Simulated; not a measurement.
# SmPt, PBE: a self-consistent calculation at fixed positions

Program: an electronic-structure code (development build), plane waves with its own PAW datasets. The cell is a known structure type with other elements put in, then strained and with its atoms displaced. It was generated, and needn't be a real material.

## Input

Lengths are in Å, energies in eV and positions fractional. Keys for the starting density, mixing and convergence are left out.

```yaml
crystal:
  lattice:
    - [0.044893, 2.986513, 2.957452]
    - [3.034895, -0.025849, 3.028194]
    - [3.016256, 3.038617, -0.007211]
  atoms:
    - { symbol: Sm, position: [0.939952, 0.014218, 0.065974] }
    - { symbol: Pt, position: [0.511663, 0.483098, 0.478617] }
kpoints:
  mp_grid: { grid: [5, 5, 5], shift: [0.0, 0.0, 0.5] }
magnetization:
  spin_polarized: false
scf:
  occupations: { method: fermi_dirac }
  lower_state_search: "off"
hamiltonian:
  pseudopotentials: { kind: paw }
  xc: pbe
basis:
  ecutwfc: 420
```

## Result

- Free energy: -20764.7791 eV per cell, -10382.3895 eV per atom (its zero depends on the PAW datasets)
- Energy extrapolated to zero smearing: -20764.3732 eV per cell
- Valence electrons: 34
- k-points at the start of the run: 63
- Spin: not polarised

Electrons near each atom are the smooth valence density's integral over a sphere (radii in Å: Sm 1.40, Pt 1.40). The spheres may overlap, only waves up to 11 Å⁻¹ are summed, and the values aren't ionic charges.

| Atom | Electrons |
|---|---|
| Sm 1 | 13.73 |
| Pt 2 | 16.99 |

Long-wave Fourier components of the smooth valence density, as its integral over the cell times exp(-iG·r), in electrons:

| h k l | d, Å | Re | Im |
|---|---|---|---|
| 0 1 0 | 3.518 | -2.47 | -2.22 |
| 0 0 1 | 3.489 | -3.19 | -5.68 |
| 1 1 1 | 3.478 | -2.38 | -3.33 |
| 1 0 0 | 3.409 | -3.09 | 4.50 |
| 1 0 1 | 3.025 | 19.6 | 0.35 |
| 0 1 1 | 3.002 | 18.1 | -1.55 |
| 1 1 0 | 2.995 | 19.1 | 2.80 |
| 0 1 -1 | 2.156 | 12.7 | 1.64 |
| 1 2 1 | 2.143 | 12.5 | 0.72 |
| 1 1 2 | 2.141 | 11.7 | -0.81 |
| 1 -1 0 | 2.121 | 12.0 | 1.27 |
| 2 1 1 | 2.101 | 12.3 | 2.03 |
| 1 0 -1 | 2.098 | 10.6 | 2.50 |
| 1 0 2 | 1.835 | -1.38 | -3.00 |

This state isn't known to be the ground state.
